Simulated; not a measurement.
# Rh3LuB, ωPBEh: a self-consistent calculation at fixed positions

Program: an electronic-structure code (development build), plane waves with its own PAW datasets. The cell is strained, with displaced atoms. It was generated, and needn't be a real material.

## Input

Lengths are in Å, energies in eV and positions fractional. Keys for the starting density, mixing and convergence are left out.

```yaml
crystal:
  lattice:
    - [4.138236, 0.025079, -1.7e-05]
    - [0.025079, 4.048416, 0.010871]
    - [-1.7e-05, 0.010871, 4.125866]
  atoms:
    - { symbol: Rh, position: [0.00855, 0.502731, 0.485091], spin: 1.0 }
    - { symbol: Rh, position: [0.495081, 0.993604, 0.510472], spin: 1.0 }
    - { symbol: Rh, position: [0.500218, 0.517432, 0.006132], spin: 1.0 }
    - { symbol: Lu, position: [0.014457, 0.018636, 0.017341] }
    - { symbol: B, position: [0.496399, 0.502334, 0.494884] }
kpoints:
  mp_grid: { grid: [3, 3, 3], shift: [0, 0, 0] }
magnetization:
  spin_polarized: true
scf:
  occupations: { method: fermi_dirac }
hamiltonian:
  pseudopotentials: { kind: paw }
  xc: wpbeh
basis:
  ecutwfc: 420
```

## Result

The hybrid ran on the mesh above. Its free energy and density were then corrected to a 4×5×4 mesh, by adding the change that a PBE run showed between the two meshes.

- Free energy: -34091.3921 eV per cell, -6818.2784 eV per atom (its zero depends on the PAW datasets)
- Valence electrons: 79
- k-points at the start of the run: 14
- Spin: collinear, with every site's spin moment under 0.01 μB

Electrons near each atom are the smooth valence density's integral over a sphere (radii in Å: Rh 1.40, Lu 1.40, B 1.15). The spheres may overlap, only waves up to 11 Å⁻¹ are summed, and the values aren't ionic charges.

| Atom | Electrons |
|---|---|
| Rh 1 | 16.63 |
| Rh 2 | 16.68 |
| Rh 3 | 16.63 |
| Lu 4 | 23.01 |
| B 5 | 3.64 |

Long-wave Fourier components of the smooth valence density, as its integral over the cell times exp(-iG·r), in electrons:

| h k l | d, Å | Re | Im |
|---|---|---|---|
| 1 0 0 | 4.138 | 4.78 | -2.98 |
| 0 0 1 | 4.126 | 4.84 | -3.13 |
| 0 1 0 | 4.048 | 4.82 | -0.11 |
| 1 0 -1 | 2.922 | 7.75 | 2.46 |
| 1 0 1 | 2.922 | 7.35 | -3.64 |
| 1 1 0 | 2.912 | 7.30 | -4.64 |
| 0 1 1 | 2.897 | 7.30 | -1.15 |
| 0 1 -1 | 2.882 | 7.65 | -1.72 |
| 1 -1 0 | 2.876 | 7.57 | 2.09 |
| 1 1 1 | 2.383 | 38.4 | -5.63 |
| 1 1 -1 | 2.375 | 38.8 | -2.25 |
| 1 -1 -1 | 2.364 | 38.6 | 2.55 |
| 1 -1 1 | 2.355 | 38.6 | -0.86 |
| 2 0 0 | 2.069 | 34.2 | -2.66 |

This state isn't known to be the ground state.
